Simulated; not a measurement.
# H2Ir2Ru, a composed functional: a self-consistent calculation at fixed positions

Program: an electronic-structure code (development build), plane waves with its own PAW datasets. The cell is a known structure type with other elements put in, at an estimated volume. It was generated, and needn't be a real material.

## Input

Lengths are in Å, energies in eV and positions fractional. Keys for the starting density, mixing and convergence are left out.

```yaml
crystal:
  lattice:
    - [0.0, 3.511116, 0.0]
    - [3.511116, 0.0, 0.0]
    - [1.755558, 1.755558, -4.216032]
  atoms:
    - { symbol: H, position: [0.375, 0.375, 0.25] }
    - { symbol: H, position: [0.625, 0.625, 0.75] }
    - { symbol: Ir, position: [0.75, 0.25, 0.5] }
    - { symbol: Ir, position: [0.25, 0.75, 0.5] }
    - { symbol: Ru, position: [0.0, 0.0, 0.0] }
kpoints:
  mp_grid: { grid: [3, 3, 3], shift: [0, 0, 0] }
magnetization:
  spin_polarized: false
scf:
  occupations: { method: fermi_dirac }
hamiltonian:
  pseudopotentials: { kind: paw }
  xc:
    exchange: pbe
    correlation: pbe
    exx: { coeff: 0.138, omega: 0.168 }
basis:
  ecutwfc: 420
```

## Result

The hybrid ran on the mesh above. Its free energy and density were then corrected to a 6×6×4 mesh, by adding the change that a PBE run showed between the two meshes.

- Free energy: -29780.0409 eV per cell, -5956.0082 eV per atom (its zero depends on the PAW datasets)
- Valence electrons: 52
- k-points at the start of the run: 6
- Spin: not polarised

Electrons near each atom are the smooth valence density's integral over a sphere (radii in Å: H 0.66, Ir 1.40, Ru 1.40). The spheres may overlap, only waves up to 11 Å⁻¹ are summed, and the values aren't ionic charges.

| Atom | Electrons |
|---|---|
| H 1 | 0.57 |
| H 2 | 0.57 |
| Ir 3 | 16.50 |
| Ir 4 | 16.50 |
| Ru 5 | 15.06 |

Long-wave Fourier components of the smooth valence density, as its integral over the cell times exp(-iG·r), in electrons:

| h k l | d, Å | Re | Im |
|---|---|---|---|
| 0 0 1 | 4.216 | -13.3 | 0.00 |
| 0 1 0 | 3.241 | 9.38 | 0.00 |
| 0 1 1 | 3.241 | 9.38 | 0.00 |
| 1 0 0 | 3.241 | 9.38 | 0.00 |
| 1 0 1 | 3.241 | 9.38 | 0.00 |
| 1 1 1 | 2.483 | -7.14 | 0.00 |
| 1 -1 0 | 2.483 | -7.14 | 0.00 |
| 0 1 2 | 2.194 | 7.24 | 0.00 |
| 0 1 -1 | 2.194 | 7.24 | 0.00 |
| 1 0 2 | 2.194 | 7.24 | 0.00 |
| 1 0 -1 | 2.194 | 7.24 | 0.00 |
| 1 1 0 | 2.139 | 19.1 | 0.00 |
| 1 1 2 | 2.139 | 19.1 | 0.00 |
| 1 -1 1 | 2.139 | 19.1 | 0.00 |

This state isn't known to be the ground state.
